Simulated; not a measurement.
# Ni4La2, a composed functional: a self-consistent calculation at fixed positions

Program: an electronic-structure code (development build), plane waves with its own PAW datasets. The cell is a known structure type with other elements put in, at an estimated volume. It was generated, and needn't be a real material.

## Input

Lengths are in Å, energies in eV and positions fractional. Keys for the starting density, mixing and convergence are left out.

```yaml
crystal:
  lattice:
    - [0.0, 3.666032, 3.666032]
    - [3.666032, 0.0, 3.666032]
    - [3.666032, 3.666032, 0.0]
  atoms:
    - { symbol: Ni, position: [0.625, 0.625, 0.625] }
    - { symbol: Ni, position: [0.125, 0.625, 0.625] }
    - { symbol: Ni, position: [0.625, 0.625, 0.125] }
    - { symbol: Ni, position: [0.625, 0.125, 0.625] }
    - { symbol: La, position: [0.0, 0.0, 0.0] }
    - { symbol: La, position: [0.25, 0.25, 0.25] }
kpoints:
  mp_grid: { grid: [3, 3, 3], shift: [0, 0, 0] }
magnetization:
  spin_polarized: false
scf:
  occupations: { method: fermi_dirac }
hamiltonian:
  pseudopotentials: { kind: paw }
  xc:
    exchange: pbe
    correlation: pbe
    exx: { coeff: 0.283, omega: 0.269 }
basis:
  ecutwfc: 420
```

## Result

The hybrid ran on the mesh above. Its free energy and density were then corrected to a 4×4×4 mesh, by adding the change that a PBE run showed between the two meshes.

- Free energy: -35861.2249 eV per cell, -5976.8708 eV per atom (its zero depends on the PAW datasets)
- Valence electrons: 94
- k-points at the start of the run: 4
- Spin: not polarised

Electrons near each atom are the smooth valence density's integral over a sphere (radii in Å: Ni 1.38, La 1.40). The spheres may overlap, only waves up to 11 Å⁻¹ are summed, and the values aren't ionic charges.

| Atom | Electrons |
|---|---|
| Ni 1 | 17.76 |
| Ni 2 | 17.76 |
| Ni 3 | 17.76 |
| Ni 4 | 17.76 |
| La 5 | 8.40 |
| La 6 | 8.40 |

Long-wave Fourier components of the smooth valence density, as its integral over the cell times exp(-iG·r), in electrons:

| h k l | d, Å | Re | Im |
|---|---|---|---|
| 0 1 0 | 4.233 | -15.7 | 15.7 |
| 1 0 0 | 4.233 | -15.7 | 15.7 |
| 0 0 1 | 4.233 | -15.7 | 15.7 |
| 1 1 1 | 4.233 | -15.7 | -15.7 |
| 0 1 -1 | 2.592 | 5.88 | 0.00 |
| 1 0 -1 | 2.592 | 5.88 | 0.00 |
| 1 2 1 | 2.592 | 5.88 | 0.00 |
| 1 -1 0 | 2.592 | 5.88 | 0.00 |
| 2 1 1 | 2.592 | 5.88 | 0.00 |
| 1 1 2 | 2.592 | 5.88 | 0.00 |
| 0 2 1 | 2.211 | 18.1 | 18.1 |
| 2 0 1 | 2.211 | 18.1 | 18.1 |
| 1 1 -1 | 2.211 | 18.1 | -18.1 |
| 1 2 0 | 2.211 | 18.1 | 18.1 |

This state isn't known to be the ground state.
